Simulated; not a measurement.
# Se6B2Tl2, PBE: a self-consistent calculation at fixed positions

Program: an electronic-structure code (development build), plane waves with its own PAW datasets. The cell is disordered. It was generated, and needn't be a real material.

## Input

Lengths are in Å, energies in eV and positions fractional. Keys for the starting density, mixing and convergence are left out.

```yaml
crystal:
  lattice:
    - [6.465573, -0.128506, 0.75787]
    - [0.282283, 6.129687, 0.708601]
    - [-0.451009, 0.400247, 6.667808]
  atoms:
    - { symbol: Se, position: [0.058321, 0.218978, 0.015506] }
    - { symbol: Se, position: [0.343253, 0.157941, 0.558788] }
    - { symbol: B, position: [0.379116, 0.745944, 0.794496] }
    - { symbol: B, position: [0.604849, 0.4491, 0.679351] }
    - { symbol: Se, position: [0.881103, 0.166427, 0.518436] }
    - { symbol: Se, position: [0.186589, 0.623166, 0.171195] }
    - { symbol: Se, position: [0.547024, 0.791754, 0.362812] }
    - { symbol: Se, position: [0.059724, 0.580342, 0.616048] }
    - { symbol: Tl, position: [0.788781, 0.823644, 0.929627] }
    - { symbol: Tl, position: [0.566289, 0.28536, 0.118011] }
kpoints:
  mp_grid: { grid: [3, 3, 3], shift: [0.5, 0.0, 0.0] }
magnetization:
  spin_polarized: false
scf:
  occupations: { method: fermi_dirac }
  lower_state_search: "off"
hamiltonian:
  pseudopotentials: { kind: paw }
  xc: pbe
basis:
  ecutwfc: 420
```

## Result

- Free energy: -56005.7223 eV per cell, -5600.5722 eV per atom (its zero depends on the PAW datasets)
- Energy extrapolated to zero smearing: -56005.6070 eV per cell
- Valence electrons: 128
- k-points at the start of the run: 14
- Spin: not polarised

Electrons near each atom are the smooth valence density's integral over a sphere (radii in Å: Se 1.40, B 1.15, Tl 1.40). The spheres may overlap, only waves up to 11 Å⁻¹ are summed, and the values aren't ionic charges.

| Atom | Electrons |
|---|---|
| Se 1 | 14.62 |
| Se 2 | 14.59 |
| B 3 | 1.98 |
| B 4 | 1.97 |
| Se 5 | 14.61 |
| Se 6 | 14.61 |
| Se 7 | 14.65 |
| Se 8 | 14.61 |
| Tl 9 | 11.16 |
| Tl 10 | 11.16 |

Long-wave Fourier components of the smooth valence density, as its integral over the cell times exp(-iG·r), in electrons:

| h k l | d, Å | Re | Im |
|---|---|---|---|
| 0 0 1 | 6.591 | -9.05 | -6.82 |
| 1 0 0 | 6.500 | 10.3 | -6.88 |
| 0 1 0 | 6.083 | -1.13 | -6.95 |
| 0 1 1 | 4.902 | 0.44 | 4.41 |
| 1 0 1 | 4.728 | 3.68 | 17.1 |
| 1 0 -1 | 4.534 | 10.1 | -12.4 |
| 1 1 0 | 4.513 | -11.6 | 6.12 |
| 1 -1 0 | 4.374 | -8.14 | 21.0 |
| 0 1 -1 | 4.136 | -12.0 | -0.96 |
| 1 1 1 | 4.025 | 6.60 | -4.19 |
| 1 -1 -1 | 3.812 | 1.77 | -5.90 |
| 1 -1 1 | 3.497 | 24.7 | 7.33 |
| 1 1 -1 | 3.482 | 8.43 | 16.2 |
| 0 0 2 | 3.296 | 27.4 | -24.1 |

This state isn't known to be the ground state.
